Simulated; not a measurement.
# SmCl6Ba2Re, a composed functional: a self-consistent calculation at fixed positions

Program: an electronic-structure code (development build), plane waves with its own PAW datasets. The cell is a known structure type with other elements put in, then strained and with its atoms displaced. It was generated, and needn't be a real material.

## Input

Lengths are in Å, energies in eV and positions fractional. Keys for the starting density, mixing and convergence are left out.

```yaml
crystal:
  lattice:
    - [-0.030619, 4.792795, 4.889414]
    - [4.879888, -0.037733, 4.896529]
    - [4.971652, 4.891674, -0.129498]
  atoms:
    - { symbol: Sm, position: [0.502174, 0.503389, 0.506822] }
    - { symbol: Cl, position: [0.754287, 0.259475, 0.249042] }
    - { symbol: Cl, position: [0.283943, 0.764203, 0.236953] }
    - { symbol: Cl, position: [0.209186, 0.778342, 0.747114] }
    - { symbol: Cl, position: [0.715345, 0.227848, 0.789892] }
    - { symbol: Cl, position: [0.226618, 0.290869, 0.720545] }
    - { symbol: Cl, position: [0.728557, 0.770437, 0.260388] }
    - { symbol: Ba, position: [0.263988, 0.271603, 0.229602] }
    - { symbol: Ba, position: [0.740569, 0.79433, 0.687165] }
    - { symbol: Re, position: [0.021687, 0.969481, 0.035111] }
kpoints:
  mp_grid: { grid: [3, 3, 3], shift: [0.0, 0.0, 0.0] }
magnetization:
  spin_polarized: false
scf:
  occupations: { method: fermi_dirac }
  lower_state_search: "off"
hamiltonian:
  pseudopotentials: { kind: paw }
  xc: { exchange: pbe, correlation: pbe }
basis:
  ecutwfc: 420
```

## Result

- Free energy: -37494.8508 eV per cell, -3749.4851 eV per atom (its zero depends on the PAW datasets)
- Energy extrapolated to zero smearing: -37494.4536 eV per cell
- Valence electrons: 93
- k-points at the start of the run: 14
- Spin: not polarised

Electrons near each atom are the smooth valence density's integral over a sphere (radii in Å: Sm 1.40, Cl 1.28, Ba 1.40, Re 1.40). The spheres may overlap, only waves up to 11 Å⁻¹ are summed, and the values aren't ionic charges.

| Atom | Electrons |
|---|---|
| Sm 1 | 14.35 |
| Cl 2 | 6.37 |
| Cl 3 | 6.52 |
| Cl 4 | 6.37 |
| Cl 5 | 6.35 |
| Cl 6 | 6.35 |
| Cl 7 | 6.41 |
| Ba 8 | 7.33 |
| Ba 9 | 7.35 |
| Re 10 | 13.74 |

Long-wave Fourier components of the smooth valence density, as its integral over the cell times exp(-iG·r), in electrons:

| h k l | d, Å | Re | Im |
|---|---|---|---|
| 0 0 1 | 5.803 | -2.34 | -2.97 |
| 0 1 0 | 5.662 | 1.45 | 2.62 |
| 1 0 0 | 5.649 | -2.52 | -1.36 |
| 1 1 1 | 5.604 | -0.95 | -0.89 |
| 1 1 0 | 4.955 | 22.3 | 3.87 |
| 0 1 1 | 4.940 | 22.6 | -2.78 |
| 1 0 1 | 4.859 | 21.9 | -3.51 |
| 1 0 -1 | 3.542 | 19.3 | -2.22 |
| 0 1 -1 | 3.518 | 18.7 | 0.27 |
| 1 1 2 | 3.485 | 18.3 | -0.76 |
| 1 2 1 | 3.456 | 19.3 | 0.07 |
| 1 -1 0 | 3.444 | 18.7 | -0.38 |
| 2 1 1 | 3.423 | 19.3 | -3.36 |
| 1 1 -1 | 3.029 | 5.18 | 2.01 |

This state isn't known to be the ground state.
